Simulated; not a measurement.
# P2Cu3K3, a composed functional: a self-consistent calculation at fixed positions

Program: an electronic-structure code (development build), plane waves with its own PAW datasets. The cell is disordered. It was generated, and needn't be a real material.

## Input

Lengths are in Å, energies in eV and positions fractional. Keys for the starting density, mixing and convergence are left out.

```yaml
crystal:
  lattice:
    - [7.177472, -0.811957, 0.959247]
    - [-0.335532, 5.194667, 0.587889]
    - [0.846849, -1.013359, 5.321157]
  atoms:
    - { symbol: P, position: [0.449745, 0.648718, 0.43863] }
    - { symbol: P, position: [0.735077, 0.727462, 0.53671] }
    - { symbol: Cu, position: [0.760447, 0.63337, 0.080875] }
    - { symbol: Cu, position: [0.947219, 0.241957, 0.064548] }
    - { symbol: Cu, position: [0.178164, 0.344771, 0.353611] }
    - { symbol: K, position: [0.094478, 0.856776, 0.636518] }
    - { symbol: K, position: [0.39605, 0.749386, 0.975191] }
    - { symbol: K, position: [0.580218, 0.190615, 0.508878] }
kpoints:
  mp_grid: { grid: [3, 4, 4], shift: [0.5, 0.0, 0.5] }
magnetization:
  spin_polarized: false
scf:
  occupations: { method: fermi_dirac }
  lower_state_search: "off"
hamiltonian:
  pseudopotentials: { kind: paw }
  xc: { exchange: { rpbe: 0.65, rpw86: 0.35 }, correlation: vwn5 }
basis:
  ecutwfc: 420
```

## Result

- Free energy: -26268.3076 eV per cell, -3283.5384 eV per atom (its zero depends on the PAW datasets)
- Energy extrapolated to zero smearing: -26268.2632 eV per cell
- Valence electrons: 94
- k-points at the start of the run: 24
- Spin: not polarised

Electrons near each atom are the smooth valence density's integral over a sphere (radii in Å: P 1.39, Cu 1.40, K 1.40). The spheres may overlap, only waves up to 11 Å⁻¹ are summed, and the values aren't ionic charges.

| Atom | Electrons |
|---|---|
| P 1 | 4.74 |
| P 2 | 4.56 |
| Cu 3 | 18.32 |
| Cu 4 | 18.23 |
| Cu 5 | 18.30 |
| K 6 | 7.97 |
| K 7 | 7.99 |
| K 8 | 8.01 |

Long-wave Fourier components of the smooth valence density, as its integral over the cell times exp(-iG·r), in electrons:

| h k l | d, Å | Re | Im |
|---|---|---|---|
| 1 0 0 | 6.881 | 15.1 | 5.25 |
| 0 0 1 | 5.225 | 8.63 | -22.6 |
| 0 1 0 | 5.168 | -16.1 | -6.08 |
| 1 0 1 | 4.908 | 12.0 | 13.4 |
| 1 -1 0 | 4.443 | 11.1 | 16.1 |
| 1 1 0 | 3.879 | -12.6 | -21.9 |
| 1 -1 1 | 3.830 | 14.7 | -4.20 |
| 0 1 -1 | 3.748 | 9.01 | -7.87 |
| 1 0 -1 | 3.676 | 10.2 | 29.4 |
| 0 1 1 | 3.605 | -20.8 | 22.6 |
| 2 0 0 | 3.441 | -6.48 | -4.06 |
| 2 0 1 | 3.359 | 0.37 | 40.8 |
| 1 1 1 | 3.338 | -6.22 | -12.8 |
| 2 -1 0 | 3.070 | 25.0 | 15.5 |

This state isn't known to be the ground state.
